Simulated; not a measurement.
# Ge2, r2SCAN: a self-consistent calculation at fixed positions

Program: an electronic-structure code (development build), plane waves with its own PAW datasets. The cell is a slab in vacuum. It was generated, and needn't be a real material.

## Input

Lengths are in Å, energies in eV and positions fractional. Keys for the starting density, mixing and convergence are left out.

```yaml
crystal:
  lattice:
    - [4.05252, 0.0, 0.0]
    - [2.055087, 3.584669, 0.0]
    - [0.0, 0.0, 17.76723774]
  atoms:
    - { symbol: Ge, position: [0.160868, 0.113009, 0.47840864] }
    - { symbol: Ge, position: [0.429309, 0.439945, 0.52159136] }
kpoints:
  mp_grid: { grid: [5, 5, 1], shift: [0.0, 0.0, 0.0] }
magnetization:
  spin_polarized: false
scf:
  occupations: { method: fermi_dirac }
  lower_state_search: "off"
hamiltonian:
  pseudopotentials: { kind: paw }
  xc: r2scan
efield:
  axis: 3
  dipole_correction: true
  amplitude: -0.137
basis:
  ecutwfc: 500
```

## Result

- Free energy: -8604.1932 eV per cell, -4302.0966 eV per atom (its zero depends on the PAW datasets)
- Energy extrapolated to zero smearing: -8604.1849 eV per cell
- Valence electrons: 28
- k-points at the start of the run: 13
- Spin: not polarised

Electrons near each atom are the smooth valence density's integral over a sphere (radii in Å: Ge 1.40). The spheres may overlap, only waves up to 11 Å⁻¹ are summed, and the values aren't ionic charges.

| Atom | Electrons |
|---|---|
| Ge 1 | 12.90 |
| Ge 2 | 12.90 |

Long-wave Fourier components of the smooth valence density, as its integral over the cell times exp(-iG·r), in electrons:

| h k l | d, Å | Re | Im |
|---|---|---|---|
| 0 0 1 | 17.767 | -27.4 | 0.01 |
| 0 0 2 | 8.884 | 25.5 | -0.02 |
| 0 0 3 | 5.922 | -22.9 | 0.02 |
| 0 0 4 | 4.442 | 19.7 | -0.01 |
| 0 1 0 | 3.585 | -1.82 | -10.8 |
| 0 0 5 | 3.553 | -16.4 | 0.00 |
| 1 1 0 | 3.540 | 5.59 | -2.69 |
| 1 0 0 | 3.516 | -3.89 | -13.3 |
| 0 1 1 | 3.514 | 1.39 | 8.23 |
| 0 1 -1 | 3.514 | 2.18 | 13.0 |
| 1 1 1 | 3.472 | -7.88 | 3.80 |
| 1 1 -1 | 3.472 | -3.09 | 1.49 |
| 1 0 1 | 3.449 | 3.24 | 11.1 |
| 1 0 -1 | 3.449 | 4.40 | 15.1 |

This state isn't known to be the ground state.
